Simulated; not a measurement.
# Cu4Si2Zr3, a composed functional: a self-consistent calculation at fixed positions

Program: an electronic-structure code (development build), plane waves with its own PAW datasets. The cell is strained, with displaced atoms. It was generated, and needn't be a real material.

## Input

Lengths are in Å, energies in eV and positions fractional. Keys for the starting density, mixing and convergence are left out.

```yaml
crystal:
  lattice:
    - [3.231691, 5.562192, -0.050449]
    - [-3.255308, 5.575827, -0.033114]
    - [-0.010827, -0.030134, 4.014515]
  atoms:
    - { symbol: Cu, position: [0.015924, 0.968897, 0.513241] }
    - { symbol: Cu, position: [0.194386, 0.762283, 0.96286] }
    - { symbol: Cu, position: [0.745641, 0.98625, 0.002639] }
    - { symbol: Cu, position: [0.027541, 0.282868, 0.000315] }
    - { symbol: Si, position: [0.300099, 0.345617, 0.994441] }
    - { symbol: Si, position: [0.661478, 0.657081, 0.990881] }
    - { symbol: Zr, position: [0.540207, 0.444806, 0.498753] }
    - { symbol: Zr, position: [0.429662, 0.995725, 0.477559] }
    - { symbol: Zr, position: [0.991524, 0.589661, 0.471303] }
kpoints:
  mp_grid: { grid: [3, 3, 5], shift: [0.0, 0.0, 0.0] }
magnetization:
  spin_polarized: false
scf:
  occupations: { method: gaussian, width: 0.0774 }
  lower_state_search: "off"
hamiltonian:
  pseudopotentials: { kind: paw }
  xc: { exchange: rpbe, correlation: pbe }
basis:
  ecutwfc: 420
```

## Result

- Free energy: -40374.0080 eV per cell, -4486.0009 eV per atom (its zero depends on the PAW datasets)
- Energy extrapolated to zero smearing: -40374.0028 eV per cell
- Valence electrons: 120
- k-points at the start of the run: 23
- Spin: not polarised

Electrons near each atom are the smooth valence density's integral over a sphere (radii in Å: Cu 1.40, Si 1.40, Zr 1.40). The spheres may overlap, only waves up to 11 Å⁻¹ are summed, and the values aren't ionic charges.

| Atom | Electrons |
|---|---|
| Cu 1 | 18.76 |
| Cu 2 | 18.84 |
| Cu 3 | 18.66 |
| Cu 4 | 18.93 |
| Si 5 | 4.12 |
| Si 6 | 3.65 |
| Zr 7 | 9.99 |
| Zr 8 | 10.03 |
| Zr 9 | 10.17 |

Long-wave Fourier components of the smooth valence density, as its integral over the cell times exp(-iG·r), in electrons:

| h k l | d, Å | Re | Im |
|---|---|---|---|
| 0 1 0 | 5.616 | 21.6 | 7.39 |
| 1 0 0 | 5.595 | 29.4 | -5.20 |
| 1 1 0 | 5.569 | 15.5 | 8.43 |
| 0 0 1 | 4.014 | 12.7 | 2.39 |
| 1 0 -1 | 3.281 | 5.74 | -1.23 |
| 1 1 -1 | 3.280 | -4.09 | -3.93 |
| 0 1 -1 | 3.270 | 5.01 | -4.48 |
| 0 1 1 | 3.261 | -1.29 | -1.84 |
| 1 -1 0 | 3.243 | -2.03 | 9.96 |
| 1 0 1 | 3.243 | 12.3 | 2.91 |
| 1 1 1 | 3.233 | -5.34 | 8.88 |
| 1 2 0 | 3.228 | -9.65 | 31.1 |
| 2 1 0 | 3.216 | -4.50 | -17.7 |
| 0 2 0 | 2.808 | 11.3 | 14.5 |

This state isn't known to be the ground state.
